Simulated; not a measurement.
# La2Pt4, a composed functional: a self-consistent calculation at fixed positions

Program: an electronic-structure code (development build), plane waves with its own PAW datasets. The cell is a known structure type with other elements put in, then strained and with its atoms displaced. It was generated, and needn't be a real material.

## Input

Lengths are in Å, energies in eV and positions fractional. Keys for the starting density, mixing and convergence are left out.

```yaml
crystal:
  lattice:
    - [-0.016087, 4.409326, 4.26117]
    - [4.393586, -0.080873, 4.325956]
    - [4.349425, 4.42995, -0.036712]
  atoms:
    - { symbol: La, position: [0.120506, 0.131558, 0.133031] }
    - { symbol: La, position: [0.879151, 0.885808, 0.866619] }
    - { symbol: Pt, position: [0.515578, 0.487523, 0.497263] }
    - { symbol: Pt, position: [0.989052, 0.496122, 0.509389] }
    - { symbol: Pt, position: [0.495462, 0.501349, 0.997017] }
    - { symbol: Pt, position: [0.503731, 0.013467, 0.493707] }
kpoints:
  mp_grid: { grid: [4, 4, 4], shift: [0.0, 0.5, 0.5] }
magnetization:
  spin_polarized: false
scf:
  occupations: { method: fermi_dirac }
  lower_state_search: "off"
hamiltonian:
  pseudopotentials: { kind: paw }
  xc:
    exchange: { pbe: { weight: 1.0, kappa: 0.673, mu: 0.25 } }
    correlation: lda
basis:
  ecutwfc: 420
```

## Result

- Free energy: -63305.9865 eV per cell, -10550.9977 eV per atom (its zero depends on the PAW datasets)
- Energy extrapolated to zero smearing: -63305.9099 eV per cell
- Valence electrons: 94
- k-points at the start of the run: 32
- Spin: not polarised

Electrons near each atom are the smooth valence density's integral over a sphere (radii in Å: La 1.40, Pt 1.40). The spheres may overlap, only waves up to 11 Å⁻¹ are summed, and the values aren't ionic charges.

| Atom | Electrons |
|---|---|
| La 1 | 8.08 |
| La 2 | 8.08 |
| Pt 3 | 16.69 |
| Pt 4 | 16.69 |
| Pt 5 | 16.68 |
| Pt 6 | 16.68 |

Long-wave Fourier components of the smooth valence density, as its integral over the cell times exp(-iG·r), in electrons:

| h k l | d, Å | Re | Im |
|---|---|---|---|
| 0 1 0 | 5.133 | -19.7 | -3.29 |
| 0 0 1 | 5.065 | -20.3 | 0.32 |
| 1 0 0 | 5.033 | -19.5 | 2.43 |
| 1 1 1 | 5.010 | 19.6 | 0.65 |
| 1 0 1 | 4.459 | -0.35 | -1.75 |
| 0 1 1 | 4.379 | -0.56 | 1.39 |
| 1 1 0 | 4.311 | 0.65 | 0.19 |
| 1 -1 0 | 3.146 | 8.30 | -2.26 |
| 0 1 -1 | 3.136 | 8.39 | 2.87 |
| 1 1 2 | 3.103 | -8.24 | 1.87 |
| 1 2 1 | 3.082 | -8.26 | -0.94 |
| 2 1 1 | 3.064 | -8.11 | 0.71 |
| 1 0 -1 | 3.063 | 8.04 | -3.52 |
| 1 -1 1 | 2.705 | 24.2 | 3.18 |

This state isn't known to be the ground state.
